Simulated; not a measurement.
# Ag6Se4Cs2, PBE: a self-consistent calculation at fixed positions

Program: an electronic-structure code (development build), plane waves with its own PAW datasets. The cell is disordered. It was generated, and needn't be a real material.

## Input

Lengths are in Å, energies in eV and positions fractional. Keys for the starting density, mixing and convergence are left out.

```yaml
crystal:
  lattice:
    - [8.056965, 0.20565, -0.239327]
    - [1.06707, 5.519624, -0.495572]
    - [0.345256, 0.278097, 7.439962]
  atoms:
    - { symbol: Ag, position: [0.98358, 0.324476, 0.22214] }
    - { symbol: Ag, position: [0.074799, 0.15598, 0.76553] }
    - { symbol: Se, position: [0.165193, 0.515432, 0.460449] }
    - { symbol: Se, position: [0.373809, 0.990105, 0.589297] }
    - { symbol: Ag, position: [0.674882, 0.67854, 0.515477] }
    - { symbol: Ag, position: [0.733922, 0.121886, 0.699975] }
    - { symbol: Ag, position: [0.950863, 0.668765, 0.744026] }
    - { symbol: Ag, position: [0.312935, 0.801139, 0.261953] }
    - { symbol: Se, position: [0.038321, 0.883918, 0.04949] }
    - { symbol: Se, position: [0.761905, 0.470061, 0.963503] }
    - { symbol: Cs, position: [0.368438, 0.521306, 0.837205] }
    - { symbol: Cs, position: [0.585903, 0.192773, 0.269577] }
kpoints:
  mp_grid: { grid: [3, 3, 3], shift: [0.5, 0.5, 0.0] }
magnetization:
  spin_polarized: false
scf:
  occupations: { method: fermi_dirac }
  lower_state_search: "off"
hamiltonian:
  pseudopotentials: { kind: paw }
  xc: pbe
basis:
  ecutwfc: 420
```

## Result

- Free energy: -78761.6307 eV per cell, -6563.4692 eV per atom (its zero depends on the PAW datasets)
- Energy extrapolated to zero smearing: -78761.5759 eV per cell
- Valence electrons: 196
- k-points at the start of the run: 14
- Spin: not polarised

Electrons near each atom are the smooth valence density's integral over a sphere (radii in Å: Ag 1.40, Se 1.40, Cs 1.40). The spheres may overlap, only waves up to 11 Å⁻¹ are summed, and the values aren't ionic charges.

| Atom | Electrons |
|---|---|
| Ag 1 | 17.97 |
| Ag 2 | 17.96 |
| Se 3 | 14.90 |
| Se 4 | 14.94 |
| Ag 5 | 17.93 |
| Ag 6 | 17.93 |
| Ag 7 | 18.06 |
| Ag 8 | 17.97 |
| Se 9 | 14.95 |
| Se 10 | 14.95 |
| Cs 11 | 6.75 |
| Cs 12 | 6.72 |

Long-wave Fourier components of the smooth valence density, as the integral over the cell of the density times exp(-iG·r), in electrons:

| h k l | d, Å | Re | Im |
|---|---|---|---|
| 1 0 0 | 7.869 | 35.2 | 2.35 |
| 0 0 1 | 7.444 | -15.6 | 20.8 |
| 0 1 0 | 5.504 | -3.64 | 9.20 |
| 1 0 1 | 5.483 | 3.13 | 17.7 |
| 1 0 -1 | 5.335 | 49.1 | -0.07 |
| 1 1 0 | 5.056 | 1.18 | -26.7 |
| 0 1 -1 | 4.529 | -8.80 | -22.0 |
| 0 1 1 | 4.329 | 5.06 | 0.29 |
| 1 1 -1 | 4.234 | 46.6 | 7.18 |
| 1 1 1 | 4.133 | 17.3 | -15.3 |
| 1 -1 0 | 4.110 | -23.7 | -3.77 |
| 2 0 0 | 3.934 | -4.10 | -6.61 |
| 0 0 2 | 3.722 | -22.6 | -14.4 |
| 1 -1 1 | 3.676 | 21.9 | 0.20 |

This state isn't known to be the ground state.
